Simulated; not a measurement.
# Co8Tl2Hg2, r2SCAN: a self-consistent calculation at fixed positions

Program: an electronic-structure code (development build), plane waves with its own PAW datasets. The cell is a crystal's, with a point defect. It was generated, and needn't be a real material.

## Input

Lengths are in Å, energies in eV and positions fractional. Keys for the starting density, mixing and convergence are left out.

```yaml
crystal:
  lattice:
    - [4.786488, 2.798379, 0.021206]
    - [4.890858, -2.974573, 0.08365]
    - [2.664018, 0.035362, -7.900245]
  atoms:
    - { symbol: Co, position: [0.920521, 0.888182, 0.702752] }
    - { symbol: Co, position: [0.109624, 0.079289, 0.297179] }
    - { symbol: Tl, position: [0.387771, 0.374905, 0.859456] }
    - { symbol: Tl, position: [0.603759, 0.641729, 0.148791] }
    - { symbol: Co, position: [0.369008, 0.325432, 0.494915] }
    - { symbol: Co, position: [0.609174, 0.63933, 0.509398] }
    - { symbol: Hg, position: [0.116541, 0.138816, 0.595107] }
    - { symbol: Hg, position: [0.848756, 0.86283, 0.414333] }
    - { symbol: Co, position: [0.848954, 0.40641, 0.890777] }
    - { symbol: Co, position: [0.644253, 0.088591, 0.144479] }
    - { symbol: Co, position: [0.102753, 0.628485, 0.119109] }
    - { symbol: Co, position: [0.389933, 0.889831, 0.865851] }
kpoints:
  mp_grid: { grid: [4, 4, 3], shift: [0.5, 0.0, 0.0] }
magnetization:
  spin_polarized: false
scf:
  occupations: { method: fermi_dirac, width: 0.0129 }
  lower_state_search: "off"
hamiltonian:
  pseudopotentials: { kind: paw }
  xc: r2scan
basis:
  ecutwfc: 500
```

## Result

- Free energy: -91600.8494 eV per cell, -7633.4041 eV per atom (its zero depends on the PAW datasets)
- Energy extrapolated to zero smearing: -91600.8393 eV per cell
- Valence electrons: 202
- k-points at the start of the run: 24
- Spin: not polarised

Electrons near each atom are the smooth valence density's integral over a sphere (radii in Å: Co 1.39, Tl 1.40, Hg 1.40). The spheres may overlap, only waves up to 11 Å⁻¹ are summed, and the values aren't ionic charges.

| Atom | Electrons |
|---|---|
| Co 1 | 16.72 |
| Co 2 | 16.47 |
| Tl 3 | 11.39 |
| Tl 4 | 11.44 |
| Co 5 | 16.83 |
| Co 6 | 16.57 |
| Hg 7 | 19.38 |
| Hg 8 | 19.16 |
| Co 9 | 16.26 |
| Co 10 | 16.29 |
| Co 11 | 16.25 |
| Co 12 | 16.20 |

Long-wave Fourier components of the smooth valence density, as its integral over the cell times exp(-iG·r), in electrons:

| h k l | d, Å | Re | Im |
|---|---|---|---|
| 0 0 1 | 7.927 | -13.5 | -0.45 |
| 0 1 0 | 4.980 | 17.7 | 5.52 |
| 1 0 0 | 4.799 | 9.17 | 3.55 |
| 1 1 1 | 4.652 | 20.4 | 1.89 |
| 1 1 0 | 4.599 | -3.99 | -1.20 |
| 0 1 1 | 4.534 | -11.3 | -0.29 |
| 1 0 1 | 4.476 | -2.47 | 2.64 |
| 0 0 2 | 3.964 | 11.9 | -1.19 |
| 0 1 -1 | 3.959 | -22.3 | 7.68 |
| 1 0 -1 | 3.814 | -15.9 | 3.36 |
| 1 1 2 | 3.605 | 9.61 | -4.38 |
| 1 1 -1 | 3.531 | -16.2 | -2.03 |
| 1 0 2 | 3.366 | -20.4 | -5.92 |
| 0 1 2 | 3.355 | -25.3 | -5.22 |

This state isn't known to be the ground state.
